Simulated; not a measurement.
# Pd4Y4Cd2, PBE: a self-consistent calculation at fixed positions

Program: an electronic-structure code (development build), plane waves with its own PAW datasets. The cell is a known structure type with other elements put in, at an estimated volume. It was generated, and needn't be a real material.

## Input

Lengths are in Å, energies in eV and positions fractional. Keys for the starting density, mixing and convergence are left out.

```yaml
crystal:
  lattice:
    - [7.770146, 0.0, 0.0]
    - [0.0, 7.770146, 0.0]
    - [0.0, 0.0, 3.595599]
  atoms:
    - { symbol: Pd, position: [0.3717, 0.8717, 0.0] }
    - { symbol: Pd, position: [0.1283, 0.3717, 0.0] }
    - { symbol: Pd, position: [0.6283, 0.1283, 0.0] }
    - { symbol: Pd, position: [0.8717, 0.6283, 0.0] }
    - { symbol: "Y", position: [0.1684, 0.6684, 0.5] }
    - { symbol: "Y", position: [0.3316, 0.1684, 0.5] }
    - { symbol: "Y", position: [0.8316, 0.3316, 0.5] }
    - { symbol: "Y", position: [0.6684, 0.8316, 0.5] }
    - { symbol: Cd, position: [0.0, 0.0, 0.0] }
    - { symbol: Cd, position: [0.5, 0.5, 0.0] }
kpoints:
  mp_grid: { grid: [3, 3, 5], shift: [0.0, 0.0, 0.5] }
magnetization:
  spin_polarized: false
scf:
  occupations: { method: fermi_dirac, width: 0.0104 }
  lower_state_search: "off"
hamiltonian:
  pseudopotentials: { kind: paw }
  xc: pbe
basis:
  ecutwfc: 420
```

## Result

- Free energy: -59802.8566 eV per cell, -5980.2857 eV per atom (its zero depends on the PAW datasets)
- Energy extrapolated to zero smearing: -59802.8551 eV per cell
- Valence electrons: 156
- k-points at the start of the run: 9
- Spin: not polarised

Electrons near each atom are the smooth valence density's integral over a sphere (radii in Å: Pd 1.40, Y 1.40, Cd 1.40). The spheres may overlap, only waves up to 11 Å⁻¹ are summed, and the values aren't ionic charges.

| Atom | Electrons |
|---|---|
| Pd 1 | 17.39 |
| Pd 2 | 17.39 |
| Pd 3 | 17.39 |
| Pd 4 | 17.39 |
| Y 5 | 8.91 |
| Y 6 | 8.91 |
| Y 7 | 8.91 |
| Y 8 | 8.91 |
| Cd 9 | 18.75 |
| Cd 10 | 18.75 |

Long-wave Fourier components of the smooth valence density, as its integral over the cell times exp(-iG·r), in electrons:

| h k l | d, Å | Re | Im |
|---|---|---|---|
| 1 1 0 | 5.494 | -3.22 | 0.00 |
| 1 -1 0 | 5.494 | -3.22 | 0.00 |
| 0 2 0 | 3.885 | 14.8 | 0.00 |
| 2 0 0 | 3.885 | 14.8 | 0.00 |
| 0 0 1 | 3.596 | 57.9 | 0.00 |
| 1 2 0 | 3.475 | 19.1 | 0.00 |
| 1 -2 0 | 3.475 | -19.1 | 0.00 |
| 2 1 0 | 3.475 | -19.1 | 0.00 |
| 2 -1 0 | 3.475 | 19.1 | 0.00 |
| 1 1 1 | 3.009 | 9.66 | 0.00 |
| 1 1 -1 | 3.009 | 9.66 | 0.00 |
| 1 -1 1 | 3.009 | 9.66 | 0.00 |
| 1 -1 -1 | 3.009 | 9.66 | 0.00 |
| 2 2 0 | 2.747 | 30.3 | 0.00 |

This state isn't known to be the ground state.
